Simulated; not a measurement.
# La3Br3Ga, PBE: a self-consistent calculation at fixed positions

Program: an electronic-structure code (development build), plane waves with its own PAW datasets. The cell is strained, with displaced atoms. It was generated, and needn't be a real material.

## Input

Lengths are in Å, energies in eV and positions fractional. Keys for the starting density, mixing and convergence are left out.

```yaml
crystal:
  lattice:
    - [5.724189, -0.083743, 0.101494]
    - [-0.083743, 6.229723, -0.074135]
    - [0.101494, -0.074135, 5.854761]
  atoms:
    - { symbol: La, position: [0.485517, 0.497795, 0.966199] }
    - { symbol: La, position: [0.986163, 0.46789, 0.476732] }
    - { symbol: La, position: [0.518169, 0.020276, 0.454174] }
    - { symbol: Br, position: [0.519735, 0.005259, 0.950855] }
    - { symbol: Br, position: [0.984275, 0.488463, 0.979024] }
    - { symbol: Br, position: [0.997928, 0.976186, 0.506412] }
    - { symbol: Ga, position: [0.467767, 0.508763, 0.48536] }
kpoints:
  mp_grid: { grid: [3, 3, 3], shift: [0.0, 0.5, 0.0] }
magnetization:
  spin_polarized: false
scf:
  occupations: { method: gaussian, width: 0.0111 }
  lower_state_search: "off"
hamiltonian:
  pseudopotentials: { kind: paw }
  xc: pbe
basis:
  ecutwfc: 420
```

## Result

- Free energy: -30891.7059 eV per cell, -4413.1008 eV per atom (its zero depends on the PAW datasets)
- Energy extrapolated to zero smearing: -30891.7054 eV per cell
- Valence electrons: 67
- k-points at the start of the run: 14
- Spin: not polarised

Electrons near each atom are the smooth valence density's integral over a sphere (radii in Å: La 1.40, Br 1.40, Ga 1.40). The spheres may overlap, only waves up to 11 Å⁻¹ are summed, and the values aren't ionic charges.

| Atom | Electrons |
|---|---|
| La 1 | 8.31 |
| La 2 | 8.32 |
| La 3 | 8.29 |
| Br 4 | 6.18 |
| Br 5 | 6.25 |
| Br 6 | 6.20 |
| Ga 7 | 12.26 |

Long-wave Fourier components of the smooth valence density, as its integral over the cell times exp(-iG·r), in electrons:

| h k l | d, Å | Re | Im |
|---|---|---|---|
| 0 1 0 | 6.226 | -14.7 | -1.99 |
| 0 0 1 | 5.851 | -14.5 | -0.22 |
| 1 0 0 | 5.720 | -14.1 | -0.19 |
| 0 1 -1 | 4.315 | 0.33 | 0.50 |
| 1 -1 0 | 4.271 | -0.32 | 3.54 |
| 0 1 1 | 4.214 | -0.06 | 0.02 |
| 1 0 1 | 4.163 | 0.03 | 1.23 |
| 1 1 0 | 4.156 | 0.57 | 2.64 |
| 1 0 -1 | 4.021 | 0.35 | 1.29 |
| 1 -1 1 | 3.521 | -5.34 | -1.04 |
| 1 1 1 | 3.403 | -5.86 | -0.53 |
| 1 -1 -1 | 3.382 | -5.62 | -2.78 |
| 1 1 -1 | 3.373 | -5.96 | -2.09 |
| 0 2 0 | 3.113 | 30.7 | 0.98 |

This state isn't known to be the ground state.
